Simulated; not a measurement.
# Ni2TiSn, PBE0: a self-consistent calculation at fixed positions

Program: an electronic-structure code (development build), plane waves with its own PAW datasets. The cell is a known structure type with other elements put in, at an estimated volume. It was generated, and needn't be a real material.

## Input

Lengths are in Å, energies in eV and positions fractional. Keys for the starting density, mixing and convergence are left out.

```yaml
crystal:
  lattice:
    - [0.0, 3.01848, 3.01848]
    - [3.01848, 0.0, 3.01848]
    - [3.01848, 3.01848, 0.0]
  atoms:
    - { symbol: Ni, position: [0.25, 0.25, 0.25], spin: 2.0 }
    - { symbol: Ni, position: [0.75, 0.75, 0.75], spin: 2.0 }
    - { symbol: Ti, position: [0.5, 0.5, 0.5], spin: 1.0 }
    - { symbol: Sn, position: [0.0, 0.0, 0.0] }
kpoints:
  mp_grid: { grid: [5, 5, 5], shift: [0, 0, 0] }
magnetization:
  spin_polarized: true
scf:
  occupations: { method: fermi_dirac, width: 0.0112 }
hamiltonian:
  pseudopotentials: { kind: paw }
  xc: pbe0
basis:
  ecutwfc: 420
```

## Result

- Free energy: -20204.4975 eV per cell, -5051.1244 eV per atom (its zero depends on the PAW datasets)
- Energy extrapolated to zero smearing: -20204.4975 eV per cell
- Valence electrons: 62
- k-points at the start of the run: 10
- Spin: collinear
- Total spin moment of the cell: about 0.1 μB

Electrons near each atom are the smooth valence density's integral over a sphere (radii in Å: Ni 1.38, Ti 1.40, Sn 1.40). The spheres may overlap, only waves up to 11 Å⁻¹ are summed, and the values aren't ionic charges. The spin moments are the program's own, from other spheres that don't overlap.

| Atom | Electrons | Spin moment, μB |
|---|---|---|
| Ni 1 | 17.99 | -0.01 |
| Ni 2 | 17.99 | -0.01 |
| Ti 3 | 11.00 | 0.09 |
| Sn 4 | 12.67 | 0.00 |

Long-wave Fourier components of the smooth valence density, as its integral over the cell times exp(-iG·r), in electrons:

| h k l | d, Å | Re | Im |
|---|---|---|---|
| 0 0 1 | 3.485 | 1.12 | 0.00 |
| 0 1 0 | 3.485 | 1.12 | 0.00 |
| 1 0 0 | 3.485 | 1.12 | 0.00 |
| 1 1 1 | 3.485 | 1.12 | 0.00 |
| 0 1 1 | 3.018 | -12.1 | 0.00 |
| 1 0 1 | 3.018 | -12.1 | 0.00 |
| 1 1 0 | 3.018 | -12.1 | 0.00 |
| 0 1 -1 | 2.134 | 33.0 | 0.00 |
| 1 0 -1 | 2.134 | 33.0 | 0.00 |
| 1 1 2 | 2.134 | 33.0 | 0.00 |
| 1 2 1 | 2.134 | 33.0 | 0.00 |
| 1 -1 0 | 2.134 | 33.0 | 0.00 |
| 2 1 1 | 2.134 | 33.0 | 0.00 |
| 0 1 2 | 1.820 | 0.40 | 0.00 |

This state isn't known to be the ground state.
